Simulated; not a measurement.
# Y2As2O8, PBE: a self-consistent calculation at fixed positions

Program: an electronic-structure code (development build), plane waves with its own PAW datasets. The cell is strained, with displaced atoms. It was generated, and needn't be a real material.

## Input

Lengths are in Å, energies in eV and positions fractional. Keys for the starting density, mixing and convergence are left out.

```yaml
crystal:
  lattice:
    - [-3.392077, 3.512177, 2.932873]
    - [3.562521, -3.405666, 3.003139]
    - [3.362185, 3.375774, -2.815811]
  atoms:
    - { symbol: "Y", position: [0.989372, 0.993235, 0.001222] }
    - { symbol: "Y", position: [0.736972, 0.244792, 0.50333] }
    - { symbol: As, position: [0.502055, 0.496739, 0.983717] }
    - { symbol: As, position: [0.252003, 0.731661, 0.479657] }
    - { symbol: O, position: [0.474977, 0.285215, 0.168043] }
    - { symbol: O, position: [0.056378, 0.368186, 0.32102] }
    - { symbol: O, position: [0.120829, 0.297417, 0.806269] }
    - { symbol: O, position: [0.024408, 0.715122, 0.663742] }
    - { symbol: O, position: [0.302669, 0.933699, 0.327745] }
    - { symbol: O, position: [0.717315, 0.528919, 0.841564] }
    - { symbol: O, position: [0.600209, 0.917462, 0.657308] }
    - { symbol: O, position: [0.699251, 0.880226, 0.175595] }
kpoints:
  mp_grid: { grid: [4, 4, 4], shift: [0.0, 0.5, 0.5] }
magnetization:
  spin_polarized: false
scf:
  occupations: { method: fermi_dirac, width: 0.0218 }
  lower_state_search: "off"
hamiltonian:
  pseudopotentials: { kind: paw }
  xc: pbe
basis:
  ecutwfc: 420
```

## Result

- Free energy: -21953.0919 eV per cell, -1829.4243 eV per atom (its zero depends on the PAW datasets)
- Energy extrapolated to zero smearing: -21953.0919 eV per cell
- Valence electrons: 100
- k-points at the start of the run: 32
- Spin: not polarised

Electrons near each atom are the smooth valence density's integral over a sphere (radii in Å: Y 1.40, As 1.40, O 0.95). The spheres may overlap, only waves up to 11 Å⁻¹ are summed, and the values aren't ionic charges.

| Atom | Electrons |
|---|---|
| Y 1 | 9.40 |
| Y 2 | 9.50 |
| As 3 | 16.60 |
| As 4 | 17.38 |
| O 5 | 5.81 |
| O 6 | 5.87 |
| O 7 | 5.80 |
| O 8 | 5.77 |
| O 9 | 6.06 |
| O 10 | 6.00 |
| O 11 | 5.97 |
| O 12 | 5.81 |

Long-wave Fourier components of the smooth valence density, as the integral over the cell of the density times exp(-iG·r), in electrons:

| h k l | d, Å | Re | Im |
|---|---|---|---|
| 1 -1 0 | 4.904 | -1.14 | 1.62 |
| 0 0 1 | 4.855 | -0.72 | -0.64 |
| 0 1 0 | 4.630 | -4.82 | 4.83 |
| 1 0 0 | 4.572 | -5.08 | -2.55 |
| 0 1 -1 | 4.415 | -4.15 | -2.26 |
| 1 0 -1 | 4.381 | -1.14 | 4.71 |
| 1 -1 -1 | 3.458 | 40.2 | -6.59 |
| 1 -1 1 | 3.442 | 42.0 | 1.01 |
| 1 1 -1 | 2.963 | -0.39 | 0.65 |
| 0 1 1 | 2.808 | -10.7 | -15.0 |
| 1 0 1 | 2.790 | -12.9 | 13.5 |
| 1 -2 0 | 2.788 | -10.1 | 14.0 |
| 2 -1 0 | 2.750 | -6.54 | 13.4 |
| 1 -2 1 | 2.735 | -11.1 | -11.9 |

This state isn't known to be the ground state.
